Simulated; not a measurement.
# Cu2As2O7, LDA: a self-consistent calculation at fixed positions

Program: an electronic-structure code (development build), plane waves with its own PAW datasets. The cell matches entry 4505378 of the Crystallography Open Database, at 1.028 times its volume per atom.

## Input

Lengths are in Å, energies in eV and positions fractional. Keys for the starting density, mixing and convergence are left out.

```yaml
crystal:
  lattice:
    - [3.581707, 4.176582, 0.0]
    - [3.581707, -4.176582, 0.0]
    - [1.696234, 0.0, -4.608726]
  atoms:
    - { symbol: Cu, position: [0.314, 0.686, 0.5] }
    - { symbol: Cu, position: [0.686, 0.314, 0.5] }
    - { symbol: As, position: [0.204, 0.204, 0.095] }
    - { symbol: As, position: [0.796, 0.796, 0.905] }
    - { symbol: O, position: [0.0, 0.0, 0.0] }
    - { symbol: O, position: [0.397, 0.397, 0.762] }
    - { symbol: O, position: [0.603, 0.603, 0.238] }
    - { symbol: O, position: [0.39, 0.06, 0.303] }
    - { symbol: O, position: [0.94, 0.61, 0.697] }
    - { symbol: O, position: [0.61, 0.94, 0.697] }
    - { symbol: O, position: [0.06, 0.39, 0.303] }
kpoints:
  mp_grid: { grid: [4, 4, 4], shift: [0.5, 0.5, 0.0] }
magnetization:
  spin_polarized: false
scf:
  occupations: { method: fermi_dirac }
  lower_state_search: "off"
hamiltonian:
  pseudopotentials: { kind: paw }
  xc: lda
basis:
  ecutwfc: 420
```

## Result

- Free energy: -26536.8676 eV per cell, -2412.4425 eV per atom (its zero depends on the PAW datasets)
- Energy extrapolated to zero smearing: -26536.7805 eV per cell
- Valence electrons: 110
- k-points at the start of the run: 22
- Spin: not polarised

Electrons near each atom are the smooth valence density's integral over a sphere (radii in Å: Cu 1.40, As 1.40, O 0.95). The spheres may overlap, only waves up to 11 Å⁻¹ are summed, and the values aren't ionic charges.

| Atom | Electrons |
|---|---|
| Cu 1 | 18.76 |
| Cu 2 | 18.76 |
| As 3 | 16.19 |
| As 4 | 16.19 |
| O 5 | 5.93 |
| O 6 | 5.71 |
| O 7 | 5.71 |
| O 8 | 5.63 |
| O 9 | 5.63 |
| O 10 | 5.63 |
| O 11 | 5.63 |

Long-wave Fourier components of the smooth valence density, as its integral over the cell times exp(-iG·r), in electrons:

| h k l | d, Å | Re | Im |
|---|---|---|---|
| 0 1 0 | 5.237 | -7.77 | 0.00 |
| 1 0 0 | 5.237 | -7.77 | 0.00 |
| 0 0 1 | 4.609 | -14.2 | 0.00 |
| 1 -1 0 | 4.177 | 6.15 | 0.00 |
| 0 1 1 | 4.041 | 5.95 | 0.00 |
| 1 0 1 | 4.041 | 5.95 | 0.00 |
| 1 1 0 | 3.361 | 1.94 | 0.00 |
| 1 1 1 | 3.315 | -54.4 | 0.00 |
| 1 -1 1 | 3.095 | 44.7 | 0.00 |
| 1 -1 -1 | 3.095 | 44.7 | 0.00 |
| 0 1 -1 | 3.074 | 33.4 | 0.00 |
| 1 0 -1 | 3.074 | 33.4 | 0.00 |
| 0 2 0 | 2.619 | -20.3 | 0.00 |
| 2 0 0 | 2.619 | -20.3 | 0.00 |

This state isn't known to be the ground state.
